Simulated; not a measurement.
# MnSnIr, PBE0: a self-consistent calculation at fixed positions

Program: an electronic-structure code (development build), plane waves with its own PAW datasets. The cell is strained, with displaced atoms. It was generated, and needn't be a real material.

## Input

Lengths are in Å, energies in eV and positions fractional. Keys for the starting density, mixing and convergence are left out.

```yaml
crystal:
  lattice:
    - [-0.021749, 3.141647, 3.102637]
    - [3.109146, 0.016582, 3.064306]
    - [3.112938, 3.107108, 0.012789]
  atoms:
    - { symbol: Mn, position: [0.014829, 0.005728, 0.000443], spin: 4.5 }
    - { symbol: Sn, position: [0.25714, 0.239802, 0.260379], spin: 0.0 }
    - { symbol: Ir, position: [0.504892, 0.505384, 0.494614], spin: 1.0 }
kpoints:
  mp_grid: { grid: [5, 5, 5], shift: [0, 0, 0] }
magnetization:
  spin_polarized: true
scf:
  occupations: { method: fermi_dirac, width: 0.0204 }
hamiltonian:
  pseudopotentials: { kind: paw }
  xc: pbe0
basis:
  ecutwfc: 420
```

## Result

- Free energy: -21859.6090 eV per cell, -7286.5363 eV per atom (its zero depends on the PAW datasets)
- Energy extrapolated to zero smearing: -21859.6089 eV per cell
- Valence electrons: 46
- k-points at the start of the run: 63
- Spin: collinear
- Total spin moment of the cell: about 4.3 μB

Electrons near each atom are the smooth valence density's integral over a sphere (radii in Å: Mn 1.40, Sn 1.40, Ir 1.40). The spheres may overlap, only waves up to 11 Å⁻¹ are summed, and the values aren't ionic charges. The spin moments are the program's own, from other spheres that don't overlap.

| Atom | Electrons | Spin moment, μB |
|---|---|---|
| Mn 1 | 14.01 | 4.28 |
| Sn 2 | 12.60 | -0.06 |
| Ir 3 | 15.95 | 0.07 |

Long-wave Fourier components of the smooth valence density, as the integral over the cell of the density times exp(-iG·r), in electrons:

| h k l | d, Å | Re | Im |
|---|---|---|---|
| 1 0 0 | 3.622 | -0.83 | -10.1 |
| 1 1 1 | 3.588 | -0.01 | 8.14 |
| 0 0 1 | 3.568 | -0.91 | -9.67 |
| 0 1 0 | 3.562 | 0.29 | -9.23 |
| 0 1 1 | 3.122 | 12.4 | -0.40 |
| 1 0 1 | 3.116 | 12.4 | -0.04 |
| 1 1 0 | 3.077 | 12.2 | -2.18 |
| 1 -1 0 | 2.212 | 20.9 | -1.09 |
| 2 1 1 | 2.208 | 20.6 | -2.79 |
| 1 0 -1 | 2.200 | 20.8 | -1.05 |
| 1 1 2 | 2.199 | 20.7 | -1.74 |
| 1 2 1 | 2.182 | 20.5 | -1.69 |
| 0 1 -1 | 2.171 | 20.4 | 0.03 |
| 2 0 1 | 1.890 | 2.68 | 3.50 |

This state isn't known to be the ground state.
